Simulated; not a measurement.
# Al2Er2Mg, PBE: a self-consistent calculation at fixed positions

Program: an electronic-structure code (development build), plane waves with its own PAW datasets. The cell is a known structure type with other elements put in, at an estimated volume. It was generated, and needn't be a real material.

## Input

Lengths are in Å, energies in eV and positions fractional. Keys for the starting density, mixing and convergence are left out.

```yaml
crystal:
  lattice:
    - [3.975002, 0.0, 0.0]
    - [-1.987501, 3.442455, 0.0]
    - [0.0, 0.0, 6.847078]
  atoms:
    - { symbol: Al, position: [0.33333, 0.66667, 0.3773] }
    - { symbol: Al, position: [0.66667, 0.33333, 0.6227] }
    - { symbol: Er, position: [0.33333, 0.66667, 0.7346] }
    - { symbol: Er, position: [0.66667, 0.33333, 0.2654] }
    - { symbol: Mg, position: [0.0, 0.0, 0.0] }
kpoints:
  mp_grid: { grid: [5, 5, 3], shift: [0.0, 0.0, 0.5] }
magnetization:
  spin_polarized: false
scf:
  occupations: { method: fermi_dirac }
  lower_state_search: "off"
hamiltonian:
  pseudopotentials: { kind: paw }
  xc: pbe
basis:
  ecutwfc: 420
```

## Result

- Free energy: -27164.2672 eV per cell, -5432.8534 eV per atom (its zero depends on the PAW datasets)
- Energy extrapolated to zero smearing: -27163.7795 eV per cell
- Valence electrons: 60
- k-points at the start of the run: 12
- Spin: not polarised

Electrons near each atom are the smooth valence density's integral over a sphere (radii in Å: Al 1.40, Er 1.40, Mg 1.40). The spheres may overlap, only waves up to 11 Å⁻¹ are summed, and the values aren't ionic charges.

| Atom | Electrons |
|---|---|
| Al 1 | 2.77 |
| Al 2 | 2.77 |
| Er 3 | 20.60 |
| Er 4 | 20.60 |
| Mg 5 | 9.09 |

Long-wave Fourier components of the smooth valence density, as its integral over the cell times exp(-iG·r), in electrons:

| h k l | d, Å | Re | Im |
|---|---|---|---|
| 0 0 1 | 6.847 | 1.95 | 0.00 |
| 0 1 0 | 3.442 | -9.13 | 0.00 |
| 1 0 0 | 3.442 | -9.13 | 0.00 |
| 1 -1 0 | 3.442 | -9.13 | 0.00 |
| 0 0 2 | 3.424 | -23.3 | 0.00 |
| 1 0 1 | 3.076 | 33.7 | 0.00 |
| 1 0 -1 | 3.076 | -15.7 | 0.00 |
| 1 -1 1 | 3.076 | -15.7 | 0.00 |
| 1 -1 -1 | 3.076 | 33.7 | 0.00 |
| 0 1 1 | 3.076 | -15.7 | 0.00 |
| 0 1 -1 | 3.076 | 33.7 | 0.00 |
| 0 1 2 | 2.428 | 22.6 | 0.00 |
| 0 1 -2 | 2.428 | 14.4 | 0.00 |
| 1 0 2 | 2.428 | 14.4 | 0.00 |

This state isn't known to be the ground state.
